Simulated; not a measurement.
# Ga2Mn6N2, r2SCAN: a self-consistent calculation at fixed positions

Program: an electronic-structure code (development build), plane waves with its own PAW datasets. The cell is a stack of two films. It was generated, and needn't be a real material.

## Input

Lengths are in Å, energies in eV and positions fractional. Keys for the starting density, mixing and convergence are left out.

```yaml
crystal:
  lattice:
    - [3.877679, 0.033198, -0.006372]
    - [0.033198, 3.95094, 0.004437]
    - [-0.014011, 0.009758, 8.498408]
  atoms:
    - { symbol: Ga, position: [0.280859, 0.013963, 0.129998] }
    - { symbol: Mn, position: [0.340924, 0.465584, 0.355122], spin: 4.5 }
    - { symbol: Mn, position: [0.75694, 0.015346, 0.370551], spin: 4.5 }
    - { symbol: Mn, position: [0.79781, 0.438461, 0.109762], spin: 4.5 }
    - { symbol: "N", position: [0.812207, 0.538265, 0.377583] }
    - { symbol: Ga, position: [0.919766, 0.705181, 0.80978] }
    - { symbol: Mn, position: [0.328484, 0.6536, 0.589831], spin: 4.5 }
    - { symbol: Mn, position: [0.39223, 0.112474, 0.847116], spin: 4.5 }
    - { symbol: Mn, position: [0.86535, 0.146677, 0.617186], spin: 4.5 }
    - { symbol: "N", position: [0.42188, 0.104111, 0.622008] }
kpoints:
  mp_grid: { grid: [5, 5, 2], shift: [0.5, 0.5, 0.5] }
magnetization:
  spin_polarized: true
scf:
  occupations: { method: fermi_dirac }
hamiltonian:
  pseudopotentials: { kind: paw }
  xc: r2scan
basis:
  ecutwfc: 500
```

## Result

- Free energy: -31773.2525 eV per cell, -3177.3252 eV per atom (its zero depends on the PAW datasets)
- Energy extrapolated to zero smearing: -31773.1700 eV per cell
- Valence electrons: 126
- k-points at the start of the run: 25
- Spin: collinear
- Total spin moment of the cell: about 0.1 μB

Electrons near each atom are the smooth valence density's integral over a sphere (radii in Å: Ga 1.40, Mn 1.40, N 1.02). The spheres may overlap, only waves up to 11 Å⁻¹ are summed, and the values aren't ionic charges. The spin moments are the program's own, from other spheres that don't overlap.

| Atom | Electrons | Spin moment, μB |
|---|---|---|
| Ga 1 | 12.24 | 0.07 |
| Mn 2 | 15.18 | -2.69 |
| Mn 3 | 15.02 | 2.78 |
| Mn 4 | 14.11 | -3.69 |
| N 5 | 5.04 | 0.04 |
| Ga 6 | 12.32 | -0.04 |
| Mn 7 | 15.08 | 2.74 |
| Mn 8 | 14.59 | 3.03 |
| Mn 9 | 15.41 | -2.35 |
| N 10 | 5.24 | -0.04 |

Long-wave Fourier components of the smooth valence density, as the integral over the cell of the density times exp(-iG·r), in electrons:

| h k l | d, Å | Re | Im |
|---|---|---|---|
| 0 0 1 | 8.498 | -15.8 | 0.68 |
| 0 0 2 | 4.249 | -7.29 | -3.01 |
| 0 1 0 | 3.950 | 5.52 | -8.02 |
| 1 0 0 | 3.877 | -4.30 | 0.83 |
| 0 1 1 | 3.586 | -3.17 | 7.81 |
| 0 1 -1 | 3.579 | 8.20 | -13.0 |
| 1 0 -1 | 3.532 | -1.99 | -5.20 |
| 1 0 1 | 3.523 | 8.25 | 1.83 |
| 0 1 2 | 2.897 | -7.61 | -1.69 |
| 0 1 -2 | 2.890 | 1.30 | -0.94 |
| 1 0 -2 | 2.869 | 0.73 | 6.35 |
| 1 0 2 | 2.859 | -5.59 | -6.45 |
| 0 0 3 | 2.833 | -0.85 | -8.09 |
| 1 1 0 | 2.791 | 2.00 | 5.74 |

This state isn't known to be the ground state.
